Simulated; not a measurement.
# Co4C2, HSE06: a self-consistent calculation at fixed positions

Program: an electronic-structure code (development build), plane waves with its own PAW datasets. The cell matches entry 1528415 of the Crystallography Open Database, at 1.003 times its volume per atom.

## Input

Lengths are in Å, energies in eV and positions fractional. Keys for the starting density, mixing and convergence are left out.

```yaml
crystal:
  lattice:
    - [2.899644, 0.0, 0.0]
    - [0.0, 4.450712, 0.0]
    - [0.0, 0.0, 4.37484]
  atoms:
    - { symbol: Co, position: [0.0, 0.347, 0.258] }
    - { symbol: Co, position: [0.5, 0.153, 0.758] }
    - { symbol: Co, position: [0.0, 0.653, 0.742] }
    - { symbol: Co, position: [0.5, 0.847, 0.242] }
    - { symbol: C, position: [0.0, 0.0, 0.0] }
    - { symbol: C, position: [0.5, 0.5, 0.5] }
kpoints:
  mp_grid: { grid: [4, 3, 3], shift: [0, 0, 0] }
magnetization:
  spin_polarized: false
scf:
  occupations: { method: gaussian, width: 0.0515 }
hamiltonian:
  pseudopotentials: { kind: paw }
  xc: hse06
basis:
  ecutwfc: 420
```

## Result

The hybrid ran on the mesh above. Its free energy and density were then corrected to a 6×4×4 mesh, by adding the change that a PBE run showed between the two meshes.

- Free energy: -20994.1958 eV per cell, -3499.0326 eV per atom (its zero depends on the PAW datasets)
- Valence electrons: 76
- k-points at the start of the run: 12
- Spin: not polarised

Electrons near each atom are the smooth valence density's integral over a sphere (radii in Å: Co 1.39, C 1.06). The spheres may overlap, only waves up to 11 Å⁻¹ are summed, and the values aren't ionic charges.

| Atom | Electrons |
|---|---|
| Co 1 | 17.46 |
| Co 2 | 17.46 |
| Co 3 | 17.46 |
| Co 4 | 17.46 |
| C 5 | 4.12 |
| C 6 | 4.12 |

Long-wave Fourier components of the smooth valence density, as its integral over the cell times exp(-iG·r), in electrons:

| h k l | d, Å | Re | Im |
|---|---|---|---|
| 0 1 1 | 3.120 | 6.24 | 0.00 |
| 0 1 -1 | 3.120 | 6.24 | 0.00 |
| 1 1 0 | 2.429 | -22.0 | 0.00 |
| 1 -1 0 | 2.429 | -22.0 | 0.00 |
| 1 0 1 | 2.417 | 1.16 | 0.00 |
| 1 0 -1 | 2.417 | 1.16 | 0.00 |
| 0 2 0 | 2.225 | -11.4 | 0.00 |
| 0 0 2 | 2.187 | -38.1 | 0.00 |
| 1 1 1 | 2.124 | -33.0 | 0.00 |
| 1 1 -1 | 2.124 | 33.0 | 0.00 |
| 1 -1 1 | 2.124 | 33.0 | 0.00 |
| 1 -1 -1 | 2.124 | -33.0 | 0.00 |
| 0 2 1 | 1.984 | 35.7 | 0.00 |
| 0 2 -1 | 1.984 | -35.7 | 0.00 |

This state isn't known to be the ground state.
